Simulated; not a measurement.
# CGeH4, r2SCAN: a self-consistent calculation at fixed positions

Program: an electronic-structure code (development build), plane waves with its own PAW datasets. The system is an isolated atom, molecule or cluster in a periodic box.

## Input

Lengths are in Å, energies in eV and positions fractional. Keys for the starting density, mixing and convergence are left out.

```yaml
crystal:
  lattice:
    - [10.850447, 0.0, 0.0]
    - [0.0, 11.341826, 0.0]
    - [0.0, 0.0, 9.366849]
  atoms:
    - { symbol: C, position: [0.527682977, 0.415137818, 0.539673163] }
    - { symbol: Ge, position: [0.503960118, 0.566107442, 0.47883345] }
    - { symbol: H, position: [0.446045607, 0.360370457, 0.558788768] }
    - { symbol: H, position: [0.623309621, 0.392552514, 0.563646313] }
    - { symbol: H, position: [0.376690379, 0.596266678, 0.436353687] }
    - { symbol: H, position: [0.61395954, 0.639629543, 0.459275156] }
kpoints:
  mp_grid: { grid: [1, 1, 1], shift: [0.0, 0.0, 0.0] }
magnetization:
  spin_polarized: false
scf:
  occupations: { method: fixed }
  lower_state_search: "off"
hamiltonian:
  pseudopotentials: { kind: paw }
  xc: r2scan
basis:
  ecutwfc: 500
```

## Result

- Free energy: -4615.9665 eV per cell, -769.3278 eV per atom (its zero depends on the PAW datasets)
- Valence electrons: 22
- k-points at the start of the run: 1
- Spin: not polarised

Electrons near each atom are the smooth valence density's integral over a sphere (radii in Å: C 1.06, Ge 1.40, H 0.66). The spheres may overlap, only waves up to 11 Å⁻¹ are summed, and the values aren't ionic charges.

| Atom | Electrons |
|---|---|
| C 1 | 4.16 |
| Ge 2 | 13.62 |
| H 3 | 0.85 |
| H 4 | 0.86 |
| H 5 | 0.71 |
| H 6 | 0.72 |

Long-wave Fourier components of the smooth valence density, as its integral over the cell times exp(-iG·r), in electrons:

| h k l | d, Å | Re | Im |
|---|---|---|---|
| 0 1 0 | 11.342 | -18.5 | 3.36 |
| 1 0 0 | 10.850 | -20.3 | 1.33 |
| 0 0 1 | 9.367 | -20.4 | -0.72 |
| 1 1 0 | 7.840 | 17.5 | -4.17 |
| 1 -1 0 | 7.840 | 17.0 | 2.13 |
| 0 1 1 | 7.222 | 19.2 | -2.59 |
| 0 1 -1 | 7.222 | 15.3 | -4.02 |
| 1 0 1 | 7.090 | 18.6 | -0.57 |
| 1 0 -1 | 7.090 | 19.3 | -1.90 |
| 1 1 1 | 6.012 | -17.8 | 3.52 |
| 1 1 -1 | 6.012 | -14.9 | 4.60 |
| 1 -1 1 | 6.012 | -13.8 | -2.96 |
| 1 -1 -1 | 6.012 | -17.9 | -1.36 |
| 0 2 0 | 5.671 | 10.3 | -5.97 |

This state isn't known to be the ground state.
